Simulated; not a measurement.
# LaI2, a composed functional: a self-consistent calculation at fixed positions

Program: an electronic-structure code (development build), plane waves with its own PAW datasets. The cell is strained, with displaced atoms. It was generated, and needn't be a real material.

## Input

Lengths are in Å, energies in eV and positions fractional. Keys for the starting density, mixing and convergence are left out.

```yaml
crystal:
  lattice:
    - [-0.070327, 4.158332, 0.042052]
    - [3.780742, -0.070327, 0.042085]
    - [1.780255, 1.969109, -7.419319]
  atoms:
    - { symbol: La, position: [0.031942, 0.037785, 0.999058] }
    - { symbol: I, position: [0.388639, 0.36083, 0.269391] }
    - { symbol: I, position: [0.633973, 0.629831, 0.723021] }
kpoints:
  mp_grid: { grid: [3, 3, 2], shift: [0, 0, 0] }
magnetization:
  spin_polarized: false
scf:
  occupations: { method: fermi_dirac }
hamiltonian:
  pseudopotentials: { kind: paw }
  xc: { preset: r2scan0, exx: 0.245 }
basis:
  ecutwfc: 500
```

## Result

The hybrid ran on the mesh above. Its free energy and density were then corrected to a 5×5×3 mesh, by adding the change that an r2SCAN run showed between the two meshes.

- Free energy: -21325.7687 eV per cell, -7108.5896 eV per atom (its zero depends on the PAW datasets)
- Valence electrons: 45
- k-points at the start of the run: 10
- Spin: not polarised

Electrons near each atom are the smooth valence density's integral over a sphere (radii in Å: La 1.40, I 1.40). The spheres may overlap, only waves up to 11 Å⁻¹ are summed, and the values aren't ionic charges.

| Atom | Electrons |
|---|---|
| La 1 | 8.09 |
| I 2 | 15.14 |
| I 3 | 15.13 |

Long-wave Fourier components of the smooth valence density, as its integral over the cell times exp(-iG·r), in electrons:

| h k l | d, Å | Re | Im |
|---|---|---|---|
| 0 0 1 | 7.459 | 4.46 | -0.05 |
| 1 0 0 | 4.025 | -12.2 | 0.09 |
| 1 0 1 | 3.982 | -8.86 | -0.46 |
| 0 0 2 | 3.729 | -17.3 | -1.03 |
| 0 1 0 | 3.682 | -10.7 | -1.71 |
| 0 1 1 | 3.644 | -10.2 | -2.01 |
| 1 0 -1 | 3.222 | 21.3 | -2.53 |
| 1 0 2 | 3.157 | 23.0 | -1.26 |
| 0 1 -1 | 3.040 | 20.9 | -0.86 |
| 0 1 2 | 2.978 | 20.7 | 0.46 |
| 1 -1 0 | 2.847 | 22.6 | -1.80 |
| 1 1 1 | 2.747 | 21.4 | -1.68 |
| 1 -1 1 | 2.662 | -0.83 | 0.43 |
| 1 -1 -1 | 2.658 | 1.80 | 0.25 |

This state isn't known to be the ground state.
